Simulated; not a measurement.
# CO4, PBE: a self-consistent calculation at fixed positions

Program: an electronic-structure code (development build), plane waves with its own PAW datasets. The system is an isolated atom, molecule or cluster in a periodic box.

## Input

Lengths are in Å, energies in eV and positions fractional. Keys for the starting density, mixing and convergence are left out.

```yaml
crystal:
  lattice:
    - [12.936461, 0.0, 0.0]
    - [0.0, 12.936461, 0.0]
    - [0.0, 0.0, 12.936461]
  atoms:
    - { symbol: C, position: [0.5, 0.5, 0.5] }
    - { symbol: O, position: [0.599680065, 0.5, 0.5] }
    - { symbol: O, position: [0.5, 0.599680065, 0.5] }
    - { symbol: O, position: [0.400319935, 0.5, 0.5] }
    - { symbol: O, position: [0.5, 0.400319935, 0.5] }
kpoints:
  mp_grid: { grid: [1, 1, 1], shift: [0.0, 0.0, 0.0] }
magnetization:
  spin_polarized: false
scf:
  occupations: { method: fermi_dirac }
  lower_state_search: "off"
hamiltonian:
  pseudopotentials: { kind: paw }
  xc: pbe
basis:
  ecutwfc: 420
```

## Result

- Free energy: -2505.0851 eV per cell, -501.0170 eV per atom (its zero depends on the PAW datasets)
- Energy extrapolated to zero smearing: -2504.9019 eV per cell
- Valence electrons: 28
- k-points at the start of the run: 1
- Spin: not polarised

Electrons near each atom are the smooth valence density's integral over a sphere (radii in Å: C 1.06, O 0.95). The spheres may overlap, only waves up to 11 Å⁻¹ are summed, and the values aren't ionic charges.

| Atom | Electrons |
|---|---|
| C 1 | 6.89 |
| O 2 | 5.73 |
| O 3 | 5.73 |
| O 4 | 5.73 |
| O 5 | 5.73 |

Long-wave Fourier components of the smooth valence density, as its integral over the cell times exp(-iG·r), in electrons:

| h k l | d, Å | Re | Im |
|---|---|---|---|
| 0 0 1 | 12.937 | -27.4 | 0.00 |
| 0 1 0 | 12.937 | -25.1 | 0.00 |
| 1 0 0 | 12.937 | -25.1 | 0.00 |
| 0 1 1 | 9.148 | 24.6 | 0.00 |
| 0 1 -1 | 9.148 | 24.6 | 0.00 |
| 1 0 1 | 9.148 | 24.6 | 0.00 |
| 1 0 -1 | 9.148 | 24.6 | 0.00 |
| 1 1 0 | 9.148 | 22.3 | 0.00 |
| 1 -1 0 | 9.148 | 22.3 | 0.00 |
| 1 1 1 | 7.469 | -21.8 | 0.00 |
| 1 1 -1 | 7.469 | -21.8 | 0.00 |
| 1 -1 1 | 7.469 | -21.8 | 0.00 |
| 1 -1 -1 | 7.469 | -21.8 | 0.00 |
| 0 0 2 | 6.468 | 25.7 | 0.00 |

This state isn't known to be the ground state.
